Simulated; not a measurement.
# GaCd4Se8, PBE: a self-consistent calculation at fixed positions

Program: an electronic-structure code (development build), plane waves with its own PAW datasets. The cell is a known structure type with other elements put in, then strained and with its atoms displaced. It was generated, and needn't be a real material.

## Input

Lengths are in Å, energies in eV and positions fractional. Keys for the starting density, mixing and convergence are left out.

```yaml
crystal:
  lattice:
    - [0.035668, 5.208218, 5.269041]
    - [5.253345, 0.032249, 5.272461]
    - [5.242639, 5.200932, 0.042954]
  atoms:
    - { symbol: Ga, position: [0.027772, 0.950839, 0.983132] }
    - { symbol: Cd, position: [0.641038, 0.600327, 0.59541] }
    - { symbol: Cd, position: [0.168522, 0.655857, 0.623571] }
    - { symbol: Cd, position: [0.612472, 0.639269, 0.161065] }
    - { symbol: Cd, position: [0.616333, 0.154716, 0.603747] }
    - { symbol: Se, position: [0.378351, 0.310381, 0.374127] }
    - { symbol: Se, position: [0.875788, 0.375531, 0.370401] }
    - { symbol: Se, position: [0.38679, 0.395102, 0.867284] }
    - { symbol: Se, position: [0.438587, 0.868334, 0.356271] }
    - { symbol: Se, position: [0.870748, 0.920622, 0.776564] }
    - { symbol: Se, position: [0.431215, 0.906944, 0.863633] }
    - { symbol: Se, position: [0.837737, 0.939877, 0.378799] }
    - { symbol: Se, position: [0.897937, 0.395711, 0.819386] }
kpoints:
  mp_grid: { grid: [3, 3, 3], shift: [0.5, 0.0, 0.5] }
magnetization:
  spin_polarized: false
scf:
  occupations: { method: fermi_dirac, width: 0.0162 }
  lower_state_search: "off"
hamiltonian:
  pseudopotentials: { kind: paw }
  xc: pbe
basis:
  ecutwfc: 420
```

## Result

- Free energy: -80547.0283 eV per cell, -6195.9253 eV per atom (its zero depends on the PAW datasets)
- Energy extrapolated to zero smearing: -80547.0235 eV per cell
- Valence electrons: 221
- k-points at the start of the run: 14
- Spin: not polarised

Electrons near each atom are the smooth valence density's integral over a sphere (radii in Å: Ga 1.40, Cd 1.40, Se 1.40). The spheres may overlap, only waves up to 11 Å⁻¹ are summed, and the values aren't ionic charges.

| Atom | Electrons |
|---|---|
| Ga 1 | 11.90 |
| Cd 2 | 19.26 |
| Cd 3 | 19.07 |
| Cd 4 | 19.08 |
| Cd 5 | 19.57 |
| Se 6 | 14.80 |
| Se 7 | 15.16 |
| Se 8 | 15.13 |
| Se 9 | 15.37 |
| Se 10 | 15.46 |
| Se 11 | 15.20 |
| Se 12 | 15.13 |
| Se 13 | 14.95 |

Long-wave Fourier components of the smooth valence density, as its integral over the cell times exp(-iG·r), in electrons:

| h k l | d, Å | Re | Im |
|---|---|---|---|
| 1 1 1 | 6.073 | -27.2 | -10.4 |
| 0 1 0 | 6.023 | -5.36 | 17.3 |
| 1 0 0 | 6.018 | -26.4 | 30.2 |
| 0 0 1 | 6.007 | -32.2 | 26.2 |
| 1 1 0 | 5.249 | 9.33 | 0.91 |
| 0 1 1 | 5.230 | 8.78 | 4.56 |
| 1 0 1 | 5.188 | 14.7 | -3.93 |
| 1 2 1 | 3.721 | 4.60 | -36.3 |
| 2 1 1 | 3.704 | 16.7 | -3.44 |
| 1 1 2 | 3.692 | 15.1 | -12.3 |
| 1 0 -1 | 3.689 | 6.49 | -23.7 |
| 0 1 -1 | 3.676 | 6.72 | 5.89 |
| 1 -1 0 | 3.675 | 5.80 | 5.62 |
| 2 2 1 | 3.176 | 12.0 | -6.96 |

This state isn't known to be the ground state.
